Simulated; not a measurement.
# Se2Pb, r2SCAN: a self-consistent calculation at fixed positions

Program: an electronic-structure code (development build), plane waves with its own PAW datasets. The cell is a crystal's, with a point defect. It was generated, and needn't be a real material.

## Input

Lengths are in Å, energies in eV and positions fractional. Keys for the starting density, mixing and convergence are left out.

```yaml
crystal:
  lattice:
    - [3.363747, 0.15353, 0.053844]
    - [-1.548913, 2.918797, -0.052163]
    - [0.14635, -0.079219, 9.254856]
  atoms:
    - { symbol: Se, position: [0.972865, 0.971774, 0.316787] }
    - { symbol: Se, position: [0.015885, 0.975825, 0.698897] }
    - { symbol: Pb, position: [0.062273, 0.018732, 0.991239] }
kpoints:
  mp_grid: { grid: [6, 6, 2], shift: [0.0, 0.5, 0.0] }
magnetization:
  spin_polarized: false
scf:
  occupations: { method: cold, width: 0.0654 }
  lower_state_search: "off"
hamiltonian:
  pseudopotentials: { kind: paw }
  xc: r2scan
basis:
  ecutwfc: 500
```

## Result

- Free energy: -22875.6960 eV per cell, -7625.2320 eV per atom (its zero depends on the PAW datasets)
- Energy extrapolated to zero smearing: -22875.6958 eV per cell
- Valence electrons: 46
- k-points at the start of the run: 36
- Spin: not polarised

Electrons near each atom are the smooth valence density's integral over a sphere (radii in Å: Se 1.40, Pb 1.40). The spheres may overlap, only waves up to 11 Å⁻¹ are summed, and the values aren't ionic charges.

| Atom | Electrons |
|---|---|
| Se 1 | 14.56 |
| Se 2 | 14.65 |
| Pb 3 | 11.97 |

Long-wave Fourier components of the smooth valence density, as its integral over the cell times exp(-iG·r), in electrons:

| h k l | d, Å | Re | Im |
|---|---|---|---|
| 0 0 1 | 9.250 | 1.80 | 1.25 |
| 0 0 2 | 4.625 | -9.27 | 3.05 |
| 0 0 3 | 3.083 | 26.9 | -1.66 |
| 1 0 0 | 3.043 | 28.5 | -2.13 |
| 0 1 0 | 2.986 | 28.7 | 2.66 |
| 1 0 1 | 2.908 | 1.92 | -2.32 |
| 1 0 -1 | 2.873 | -3.64 | -3.93 |
| 0 1 -1 | 2.858 | -0.64 | -2.88 |
| 0 1 1 | 2.826 | -0.21 | -1.26 |
| 1 -1 0 | 2.817 | 27.1 | -4.54 |
| 1 -1 1 | 2.723 | 1.65 | -0.55 |
| 1 -1 -1 | 2.667 | -3.21 | -1.37 |
| 1 0 2 | 2.566 | -9.84 | -0.75 |
| 0 1 -2 | 2.531 | -7.53 | -5.03 |

This state isn't known to be the ground state.
